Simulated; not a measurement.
# Mn2AlMg3Pr2, PBE: a self-consistent calculation at fixed positions

Program: an electronic-structure code (development build), plane waves with its own PAW datasets. The cell is a crystal's, with a point defect. It was generated, and needn't be a real material.

## Input

Lengths are in Å, energies in eV and positions fractional. Keys for the starting density, mixing and convergence are left out.

```yaml
crystal:
  lattice:
    - [-3.485478, 6.876433, 3.323239]
    - [3.51656, -0.035188, 3.424697]
    - [3.520332, 3.475123, -0.03896]
  atoms:
    - { symbol: Mn, position: [0.007211, 0.991969, 0.988424] }
    - { symbol: Mn, position: [0.481334, 0.50737, 0.053935] }
    - { symbol: Al, position: [0.126689, 0.392687, 0.251601] }
    - { symbol: Mg, position: [0.620493, 0.821932, 0.260638] }
    - { symbol: Mg, position: [0.365063, 0.126461, 0.799703] }
    - { symbol: Mg, position: [0.860468, 0.617498, 0.764376] }
    - { symbol: Pr, position: [0.2566, 0.702217, 0.548383] }
    - { symbol: Pr, position: [0.750561, 0.235115, 0.431544] }
kpoints:
  mp_grid: { grid: [3, 4, 5], shift: [0.5, 0.5, 0.0] }
magnetization:
  spin_polarized: false
scf:
  occupations: { method: fermi_dirac }
  lower_state_search: "off"
hamiltonian:
  pseudopotentials: { kind: paw }
  xc: pbe
basis:
  ecutwfc: 420
```

## Result

- Free energy: -27970.8579 eV per cell, -3496.3572 eV per atom (its zero depends on the PAW datasets)
- Energy extrapolated to zero smearing: -27970.3727 eV per cell
- Valence electrons: 89
- k-points at the start of the run: 30
- Spin: not polarised

Electrons near each atom are the smooth valence density's integral over a sphere (radii in Å: Mn 1.40, Al 1.40, Mg 1.40, Pr 1.40). The spheres may overlap, only waves up to 11 Å⁻¹ are summed, and the values aren't ionic charges.

| Atom | Electrons |
|---|---|
| Mn 1 | 14.09 |
| Mn 2 | 14.18 |
| Al 3 | 2.03 |
| Mg 4 | 9.14 |
| Mg 5 | 9.11 |
| Mg 6 | 9.08 |
| Pr 7 | 10.57 |
| Pr 8 | 10.56 |

Long-wave Fourier components of the smooth valence density, as its integral over the cell times exp(-iG·r), in electrons:

| h k l | d, Å | Re | Im |
|---|---|---|---|
| 1 0 0 | 7.906 | -5.67 | 2.59 |
| 0 1 1 | 4.219 | 4.21 | 0.23 |
| 1 0 1 | 4.214 | 9.92 | 6.69 |
| 0 1 0 | 4.168 | 0.48 | 7.03 |
| 0 0 1 | 4.038 | 11.5 | 2.25 |
| 1 -1 0 | 4.032 | 12.0 | -2.83 |
| 1 1 1 | 3.977 | 5.32 | -12.7 |
| 2 0 0 | 3.953 | 6.26 | 9.02 |
| 1 -1 -1 | 3.511 | 11.0 | -2.28 |
| 2 0 1 | 3.465 | 11.5 | -0.37 |
| 1 1 0 | 3.418 | 12.5 | -0.88 |
| 2 -1 0 | 3.204 | -3.96 | -7.96 |
| 1 0 -1 | 3.189 | -7.95 | -12.1 |
| 2 1 1 | 3.127 | 2.54 | -1.70 |

This state isn't known to be the ground state.
